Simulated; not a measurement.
# F12K2Nb2, a composed functional: a self-consistent calculation at fixed positions

Program: an electronic-structure code (development build), plane waves with its own PAW datasets. The cell matches entry 2310528 of the Crystallography Open Database, at 0.965 times its volume per atom.

## Input

Lengths are in Å, energies in eV and positions fractional. Keys for the starting density, mixing and convergence are left out.

```yaml
crystal:
  lattice:
    - [5.1178865, 0.0, 0.0]
    - [0.0, 5.1178865, 0.0]
    - [0.0, 0.0, 9.92949021]
  atoms:
    - { symbol: F, position: [0.28, 0.13, 0.11] }
    - { symbol: F, position: [0.13, 0.72, 0.89] }
    - { symbol: F, position: [0.72, 0.87, 0.11] }
    - { symbol: F, position: [0.87, 0.28, 0.89] }
    - { symbol: F, position: [0.72, 0.13, 0.61] }
    - { symbol: F, position: [0.87, 0.72, 0.39] }
    - { symbol: F, position: [0.28, 0.87, 0.61] }
    - { symbol: F, position: [0.13, 0.28, 0.39] }
    - { symbol: F, position: [0.29, 0.71, 0.25] }
    - { symbol: F, position: [0.71, 0.71, 0.75] }
    - { symbol: F, position: [0.71, 0.29, 0.25] }
    - { symbol: F, position: [0.29, 0.29, 0.75] }
    - { symbol: K, position: [0.5, 0.5, 0.0] }
    - { symbol: K, position: [0.5, 0.5, 0.5] }
    - { symbol: Nb, position: [0.0, 0.0, 0.25] }
    - { symbol: Nb, position: [0.0, 0.0, 0.75] }
kpoints:
  mp_grid: { grid: [4, 4, 2], shift: [0.0, 0.0, 0.0] }
magnetization:
  spin_polarized: false
scf:
  occupations: { method: fermi_dirac }
hamiltonian:
  pseudopotentials: { kind: paw }
  xc: { exchange: rpw86, correlation: none }
basis:
  ecutwfc: 420
```

## Result

- Free energy: -21836.4702 eV per cell, -1364.7794 eV per atom (its zero depends on the PAW datasets)
- Energy extrapolated to zero smearing: -21836.4702 eV per cell
- Valence electrons: 128
- k-points at the start of the run: 12
- Spin: not polarised

Electrons near each atom are the smooth valence density's integral over a sphere (radii in Å: F 0.96, K 1.40, Nb 1.40). The spheres may overlap, only waves up to 11 Å⁻¹ are summed, and the values aren't ionic charges.

| Atom | Electrons |
|---|---|
| F 1 | 6.63 |
| F 2 | 6.63 |
| F 3 | 6.63 |
| F 4 | 6.63 |
| F 5 | 6.63 |
| F 6 | 6.63 |
| F 7 | 6.63 |
| F 8 | 6.63 |
| F 9 | 6.63 |
| F 10 | 6.63 |
| F 11 | 6.63 |
| F 12 | 6.63 |
| K 13 | 7.88 |
| K 14 | 7.88 |
| Nb 15 | 10.87 |
| Nb 16 | 10.87 |

Long-wave Fourier components of the smooth valence density, as its integral over the cell times exp(-iG·r), in electrons:

| h k l | d, Å | Re | Im |
|---|---|---|---|
| 0 1 0 | 5.118 | 11.3 | 0.00 |
| 1 0 0 | 5.118 | 11.3 | 0.00 |
| 0 0 2 | 4.965 | -21.0 | 0.00 |
| 1 1 0 | 3.619 | 22.3 | 0.00 |
| 1 -1 0 | 3.619 | 22.3 | 0.00 |
| 0 1 2 | 3.563 | -18.5 | -20.3 |
| 0 1 -2 | 3.563 | -18.5 | 20.3 |
| 1 0 2 | 3.563 | -18.5 | 20.3 |
| 1 0 -2 | 3.563 | -18.5 | -20.3 |
| 1 1 1 | 3.400 | 0.00 | -0.63 |
| 1 1 -1 | 3.400 | 0.00 | 0.63 |
| 1 -1 1 | 3.400 | 0.00 | 0.63 |
| 1 -1 -1 | 3.400 | 0.00 | -0.63 |
| 1 1 2 | 2.924 | -4.98 | 0.00 |

This state isn't known to be the ground state.
